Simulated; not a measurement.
# In2Mo4Ge4, a composed functional: a self-consistent calculation at fixed positions

Program: an electronic-structure code (development build), plane waves with its own PAW datasets. The cell is a known structure type with other elements put in, then strained and with its atoms displaced. It was generated, and needn't be a real material.

## Input

Lengths are in Å, energies in eV and positions fractional. Keys for the starting density, mixing and convergence are left out.

```yaml
crystal:
  lattice:
    - [6.905539, -0.063831, 0.04115]
    - [-0.063831, 6.981065, 0.042868]
    - [0.023837, 0.024832, 3.94124]
  atoms:
    - { symbol: In, position: [0.001618, 0.996919, 0.000538] }
    - { symbol: In, position: [0.505824, 0.491367, 0.993875] }
    - { symbol: Mo, position: [0.167879, 0.684344, 0.508955] }
    - { symbol: Mo, position: [0.314286, 0.187518, 0.515089] }
    - { symbol: Mo, position: [0.828319, 0.327861, 0.509518] }
    - { symbol: Mo, position: [0.678419, 0.828205, 0.502705] }
    - { symbol: Ge, position: [0.38998, 0.882291, 0.003569] }
    - { symbol: Ge, position: [0.111848, 0.379903, 0.003646] }
    - { symbol: Ge, position: [0.620459, 0.13285, 0.004497] }
    - { symbol: Ge, position: [0.881984, 0.61967, 0.009638] }
kpoints:
  mp_grid: { grid: [3, 3, 5], shift: [0.0, 0.5, 0.5] }
magnetization:
  spin_polarized: false
scf:
  occupations: { method: fermi_dirac, width: 0.0101 }
  lower_state_search: "off"
hamiltonian:
  pseudopotentials: { kind: paw }
  xc: { exchange: { pbe: 0.72, b88: 0.28 }, correlation: pbesol }
basis:
  ecutwfc: 420
```

## Result

- Free energy: -48306.7088 eV per cell, -4830.6709 eV per atom (its zero depends on the PAW datasets)
- Energy extrapolated to zero smearing: -48306.7065 eV per cell
- Valence electrons: 138
- k-points at the start of the run: 23
- Spin: not polarised

Electrons near each atom are the smooth valence density's integral over a sphere (radii in Å: In 1.40, Mo 1.40, Ge 1.40). The spheres may overlap, only waves up to 11 Å⁻¹ are summed, and the values aren't ionic charges.

| Atom | Electrons |
|---|---|
| In 1 | 11.52 |
| In 2 | 11.54 |
| Mo 3 | 12.33 |
| Mo 4 | 12.33 |
| Mo 5 | 12.39 |
| Mo 6 | 12.31 |
| Ge 7 | 13.10 |
| Ge 8 | 13.19 |
| Ge 9 | 13.16 |
| Ge 10 | 13.19 |

Long-wave Fourier components of the smooth valence density, as its integral over the cell times exp(-iG·r), in electrons:

| h k l | d, Å | Re | Im |
|---|---|---|---|
| 0 1 0 | 6.980 | -0.82 | -1.40 |
| 1 0 0 | 6.904 | 1.77 | 1.21 |
| 1 -1 0 | 4.955 | -13.2 | -1.71 |
| 1 1 0 | 4.864 | -13.8 | 0.14 |
| 0 0 1 | 3.941 | 23.7 | 1.07 |
| 0 2 0 | 3.490 | -3.93 | 3.25 |
| 2 0 0 | 3.452 | 1.14 | -1.61 |
| 0 1 1 | 3.450 | 0.56 | -1.12 |
| 1 0 1 | 3.441 | -0.27 | 0.55 |
| 0 1 -1 | 3.413 | -1.21 | -0.83 |
| 1 0 -1 | 3.405 | -2.10 | 1.55 |
| 1 -2 0 | 3.138 | -3.43 | 2.19 |
| 2 -1 0 | 3.117 | 3.44 | -1.21 |
| 1 2 0 | 3.092 | 4.31 | -0.15 |

This state isn't known to be the ground state.
